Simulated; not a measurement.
# Ba4Cs2As4, r2SCAN: a self-consistent calculation at fixed positions

Program: an electronic-structure code (development build), plane waves with its own PAW datasets. The cell is a known structure type with other elements put in, at an estimated volume. It was generated, and needn't be a real material.

## Input

Lengths are in Å, energies in eV and positions fractional. Keys for the starting density, mixing and convergence are left out.

```yaml
crystal:
  lattice:
    - [4.880901, 0.0, 0.0]
    - [2.44045, -9.249446, 0.0]
    - [0.0, 0.0, -8.558848]
  atoms:
    - { symbol: Ba, position: [0.29573, 0.40854, 0.3946] }
    - { symbol: Ba, position: [0.70427, 0.59146, 0.8946] }
    - { symbol: Ba, position: [0.46203, 0.07594, 0.72941] }
    - { symbol: Ba, position: [0.53797, 0.92406, 0.22941] }
    - { symbol: Cs, position: [0.09416, 0.81168, 0.58027] }
    - { symbol: Cs, position: [0.90584, 0.18832, 0.08027] }
    - { symbol: As, position: [0.06019, 0.87962, 0.92981] }
    - { symbol: As, position: [0.93981, 0.12038, 0.42981] }
    - { symbol: As, position: [0.329, 0.342, 0.99993] }
    - { symbol: As, position: [0.671, 0.658, 0.49993] }
kpoints:
  mp_grid: { grid: [4, 2, 2], shift: [0.5, 0.0, 0.0] }
magnetization:
  spin_polarized: false
scf:
  occupations: { method: fermi_dirac }
  lower_state_search: "off"
hamiltonian:
  pseudopotentials: { kind: paw }
  xc: r2scan
basis:
  ecutwfc: 500
```

## Result

- Free energy: -54693.6085 eV per cell, -5469.3608 eV per atom (its zero depends on the PAW datasets)
- Energy extrapolated to zero smearing: -54693.4781 eV per cell
- Valence electrons: 118
- k-points at the start of the run: 8
- Spin: not polarised

Electrons near each atom are the smooth valence density's integral over a sphere (radii in Å: Ba 1.40, Cs 1.40, As 1.40). The spheres may overlap, only waves up to 11 Å⁻¹ are summed, and the values aren't ionic charges.

| Atom | Electrons |
|---|---|
| Ba 1 | 7.31 |
| Ba 2 | 7.31 |
| Ba 3 | 7.34 |
| Ba 4 | 7.34 |
| Cs 5 | 6.82 |
| Cs 6 | 6.82 |
| As 7 | 14.03 |
| As 8 | 14.03 |
| As 9 | 14.08 |
| As 10 | 14.08 |

Long-wave Fourier components of the smooth valence density, as its integral over the cell times exp(-iG·r), in electrons:

| h k l | d, Å | Re | Im |
|---|---|---|---|
| 0 1 0 | 9.249 | 12.1 | 0.00 |
| 0 1 1 | 6.282 | -12.4 | -9.71 |
| 0 1 -1 | 6.282 | 12.4 | -9.71 |
| 1 0 0 | 4.719 | 5.62 | 0.00 |
| 1 1 0 | 4.719 | 5.63 | 0.00 |
| 0 2 0 | 4.625 | -4.70 | 0.00 |
| 0 0 2 | 4.279 | 37.8 | 18.5 |
| 1 0 1 | 4.133 | 2.61 | -16.5 |
| 1 0 -1 | 4.133 | -2.61 | -16.5 |
| 1 1 1 | 4.133 | -2.61 | 16.5 |
| 1 1 -1 | 4.133 | 2.61 | 16.5 |
| 0 2 1 | 4.069 | 0.86 | 31.6 |
| 0 2 -1 | 4.069 | -0.86 | 31.6 |
| 0 1 2 | 3.884 | -10.8 | -0.06 |

This state isn't known to be the ground state.
